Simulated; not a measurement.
# Co4Ga12, a composed functional: a self-consistent calculation at fixed positions

Program: an electronic-structure code (development build), plane waves with its own PAW datasets. The cell is a known structure type with other elements put in, at an estimated volume. It was generated, and needn't be a real material.

## Input

Lengths are in Å, energies in eV and positions fractional. Keys for the starting density, mixing and convergence are left out.

```yaml
crystal:
  lattice:
    - [6.353896, 0.0, 0.0]
    - [0.0, 6.353896, 0.0]
    - [0.0, 0.0, 6.582907]
  atoms:
    - { symbol: Co, position: [0.34101, 0.34101, 0.0] }
    - { symbol: Co, position: [0.15899, 0.84101, 0.5] }
    - { symbol: Co, position: [0.65899, 0.65899, 0.0] }
    - { symbol: Co, position: [0.84101, 0.15899, 0.5] }
    - { symbol: Ga, position: [0.0, 0.5, 0.0] }
    - { symbol: Ga, position: [0.0, 0.5, 0.5] }
    - { symbol: Ga, position: [0.5, 0.0, 0.5] }
    - { symbol: Ga, position: [0.5, 0.0, 0.0] }
    - { symbol: Ga, position: [0.15468, 0.15468, 0.26404] }
    - { symbol: Ga, position: [0.34532, 0.65468, 0.76404] }
    - { symbol: Ga, position: [0.84532, 0.84532, 0.26404] }
    - { symbol: Ga, position: [0.65468, 0.34532, 0.76404] }
    - { symbol: Ga, position: [0.65468, 0.34532, 0.23596] }
    - { symbol: Ga, position: [0.84532, 0.84532, 0.73596] }
    - { symbol: Ga, position: [0.34532, 0.65468, 0.23596] }
    - { symbol: Ga, position: [0.15468, 0.15468, 0.73596] }
kpoints:
  mp_grid: { grid: [3, 3, 3], shift: [0.0, 0.0, 0.0] }
magnetization:
  spin_polarized: false
scf:
  occupations: { method: fermi_dirac, width: 0.042 }
  lower_state_search: "off"
hamiltonian:
  pseudopotentials: { kind: paw }
  xc: { exchange: r2scan, correlation: pbe }
basis:
  ecutwfc: 500
```

## Result

- Free energy: -66001.9229 eV per cell, -4125.1202 eV per atom (its zero depends on the PAW datasets)
- Energy extrapolated to zero smearing: -66001.9067 eV per cell
- Valence electrons: 224
- k-points at the start of the run: 6
- Spin: not polarised

Electrons near each atom are the smooth valence density's integral over a sphere (radii in Å: Co 1.39, Ga 1.40). The spheres may overlap, only waves up to 11 Å⁻¹ are summed, and the values aren't ionic charges.

| Atom | Electrons |
|---|---|
| Co 1 | 17.06 |
| Co 2 | 17.06 |
| Co 3 | 17.06 |
| Co 4 | 17.06 |
| Ga 5 | 12.04 |
| Ga 6 | 12.04 |
| Ga 7 | 12.04 |
| Ga 8 | 12.04 |
| Ga 9 | 12.04 |
| Ga 10 | 12.04 |
| Ga 11 | 12.04 |
| Ga 12 | 12.04 |
| Ga 13 | 12.04 |
| Ga 14 | 12.04 |
| Ga 15 | 12.04 |
| Ga 16 | 12.04 |

Long-wave Fourier components of the smooth valence density, as its integral over the cell times exp(-iG·r), in electrons:

| h k l | d, Å | Re | Im |
|---|---|---|---|
| 0 1 1 | 4.572 | -36.5 | 0.00 |
| 0 1 -1 | 4.572 | -36.5 | 0.00 |
| 1 0 1 | 4.572 | -36.5 | 0.00 |
| 1 0 -1 | 4.572 | -36.5 | 0.00 |
| 1 1 0 | 4.493 | 1.65 | 0.00 |
| 1 -1 0 | 4.493 | 1.65 | 0.00 |
| 1 1 1 | 3.711 | -34.7 | 0.00 |
| 1 1 -1 | 3.711 | -34.7 | 0.00 |
| 1 -1 1 | 3.711 | 34.7 | 0.00 |
| 1 -1 -1 | 3.711 | 34.7 | 0.00 |
| 0 0 2 | 3.292 | 16.2 | 0.00 |
| 0 2 0 | 3.177 | -11.8 | 0.00 |
| 2 0 0 | 3.177 | -11.8 | 0.00 |
| 1 2 0 | 2.841 | -16.4 | 0.00 |

This state isn't known to be the ground state.
